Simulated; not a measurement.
# F4S4Hg6, PBE: a self-consistent calculation at fixed positions

Program: an electronic-structure code (development build), plane waves with its own PAW datasets. The cell matches entry 1528807 of the Crystallography Open Database, at 1.027 times its volume per atom.

## Input

Lengths are in Å, energies in eV and positions fractional. Keys for the starting density, mixing and convergence are left out.

```yaml
crystal:
  lattice:
    - [-4.106834, 4.106834, 4.106834]
    - [4.106834, -4.106834, 4.106834]
    - [4.106834, 4.106834, -4.106834]
  atoms:
    - { symbol: F, position: [0.08, 0.08, 0.08] }
    - { symbol: F, position: [0.5, 0.0, 0.42] }
    - { symbol: F, position: [0.42, 0.5, 0.0] }
    - { symbol: F, position: [0.0, 0.42, 0.5] }
    - { symbol: S, position: [0.576, 0.576, 0.576] }
    - { symbol: S, position: [0.5, 0.0, 0.924] }
    - { symbol: S, position: [0.924, 0.5, 0.0] }
    - { symbol: S, position: [0.0, 0.924, 0.5] }
    - { symbol: Hg, position: [0.25, 0.578, 0.328] }
    - { symbol: Hg, position: [0.75, 0.922, 0.172] }
    - { symbol: Hg, position: [0.328, 0.25, 0.578] }
    - { symbol: Hg, position: [0.172, 0.75, 0.922] }
    - { symbol: Hg, position: [0.578, 0.328, 0.25] }
    - { symbol: Hg, position: [0.922, 0.172, 0.75] }
kpoints:
  mp_grid: { grid: [3, 3, 3], shift: [0.5, 0.5, 0.5] }
magnetization:
  spin_polarized: false
scf:
  occupations: { method: fermi_dirac }
  lower_state_search: "off"
hamiltonian:
  pseudopotentials: { kind: paw }
  xc: pbe
basis:
  ecutwfc: 420
```

## Result

- Free energy: -89721.8979 eV per cell, -6408.7070 eV per atom (its zero depends on the PAW datasets)
- Energy extrapolated to zero smearing: -89721.8979 eV per cell
- Valence electrons: 172
- k-points at the start of the run: 4
- Spin: not polarised

Electrons near each atom are the smooth valence density's integral over a sphere (radii in Å: F 0.96, S 1.32, Hg 1.40). The spheres may overlap, only waves up to 11 Å⁻¹ are summed, and the values aren't ionic charges.

| Atom | Electrons |
|---|---|
| F 1 | 6.62 |
| F 2 | 6.62 |
| F 3 | 6.62 |
| F 4 | 6.62 |
| S 5 | 5.38 |
| S 6 | 5.38 |
| S 7 | 5.38 |
| S 8 | 5.38 |
| Hg 9 | 18.55 |
| Hg 10 | 18.55 |
| Hg 11 | 18.55 |
| Hg 12 | 18.55 |
| Hg 13 | 18.55 |
| Hg 14 | 18.55 |

Long-wave Fourier components of the smooth valence density, as its integral over the cell times exp(-iG·r), in electrons:

| h k l | d, Å | Re | Im |
|---|---|---|---|
| 0 0 1 | 5.808 | 0.00 | -16.3 |
| 0 1 0 | 5.808 | 0.00 | -16.3 |
| 0 1 -1 | 5.808 | 0.00 | 16.3 |
| 1 0 0 | 5.808 | 0.00 | -16.3 |
| 1 0 -1 | 5.808 | 0.00 | -16.3 |
| 1 -1 0 | 5.808 | 0.00 | 16.3 |
| 1 1 -1 | 4.107 | -8.65 | 0.00 |
| 1 -1 1 | 4.107 | -8.65 | 0.00 |
| 1 -1 -1 | 4.107 | -8.65 | 0.00 |
| 0 1 1 | 3.353 | 18.5 | 29.3 |
| 0 1 -2 | 3.353 | 18.5 | 29.3 |
| 1 0 1 | 3.353 | 18.5 | 29.3 |
| 1 0 -2 | 3.353 | -18.5 | -29.3 |
| 1 -2 0 | 3.353 | 18.5 | 29.3 |

This state isn't known to be the ground state.
